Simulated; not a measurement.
# Ca2In4, PBE with spin-orbit coupling: a self-consistent calculation at fixed positions

Program: an electronic-structure code (development build), plane waves with its own PAW datasets. The cell is a known structure type with other elements put in, at an estimated volume. It was generated, and needn't be a real material.

## Input

Lengths are in Å, energies in eV and positions fractional. Keys for the starting density, mixing and convergence are left out.

```yaml
crystal:
  lattice:
    - [0.0, 4.419988, 4.419988]
    - [4.419988, 0.0, 4.419988]
    - [4.419988, 4.419988, 0.0]
  atoms:
    - { symbol: Ca, position: [0.125, 0.125, 0.125] }
    - { symbol: Ca, position: [0.875, 0.875, 0.875] }
    - { symbol: In, position: [0.5, 0.5, 0.5] }
    - { symbol: In, position: [0.0, 0.5, 0.5] }
    - { symbol: In, position: [0.5, 0.5, 0.0] }
    - { symbol: In, position: [0.5, 0.0, 0.5] }
kpoints:
  mp_grid: { grid: [4, 4, 4], shift: [0.0, 0.0, 0.0] }
magnetization:
  noncollinear: true
  spin_orbit: true
scf:
  occupations: { method: gaussian, width: 0.0169 }
hamiltonian:
  pseudopotentials: { kind: paw_fr }
  xc: pbe
basis:
  ecutwfc: 420
```

## Result

- Free energy: -26034.9476 eV per cell, -4339.1579 eV per atom (its zero depends on the PAW datasets)
- Energy extrapolated to zero smearing: -26034.9474 eV per cell
- Valence electrons: 72
- k-points at the start of the run: 8
- Spin: spinor wavefunctions, with every site's spin moment under 0.01 μB

Electrons near each atom are the smooth valence density's integral over a sphere (radii in Å: Ca 1.40, In 1.40). The spheres may overlap, only waves up to 11 Å⁻¹ are summed, and the values aren't ionic charges.

| Atom | Electrons |
|---|---|
| Ca 1 | 8.35 |
| Ca 2 | 8.35 |
| In 3 | 11.44 |
| In 4 | 11.44 |
| In 5 | 11.44 |
| In 6 | 11.44 |

Long-wave Fourier components of the smooth valence density, as the integral over the cell of the density times exp(-iG·r), in electrons:

| h k l | d, Å | Re | Im |
|---|---|---|---|
| 0 0 1 | 5.104 | -10.1 | 0.00 |
| 0 1 0 | 5.104 | -10.1 | 0.00 |
| 1 0 0 | 5.104 | -10.1 | 0.00 |
| 1 1 1 | 5.104 | 10.1 | 0.00 |
| 0 1 -1 | 3.125 | 11.4 | 0.00 |
| 1 0 -1 | 3.125 | 11.4 | 0.00 |
| 1 1 2 | 3.125 | -11.4 | 0.00 |
| 1 -1 0 | 3.125 | 11.4 | 0.00 |
| 1 2 1 | 3.125 | -11.4 | 0.00 |
| 2 1 1 | 3.125 | -11.4 | 0.00 |
| 0 1 2 | 2.665 | -20.6 | 0.00 |
| 0 2 1 | 2.665 | -20.6 | 0.00 |
| 1 0 2 | 2.665 | -20.6 | 0.00 |
| 1 1 -1 | 2.665 | 20.6 | 0.00 |

This state isn't known to be the ground state.
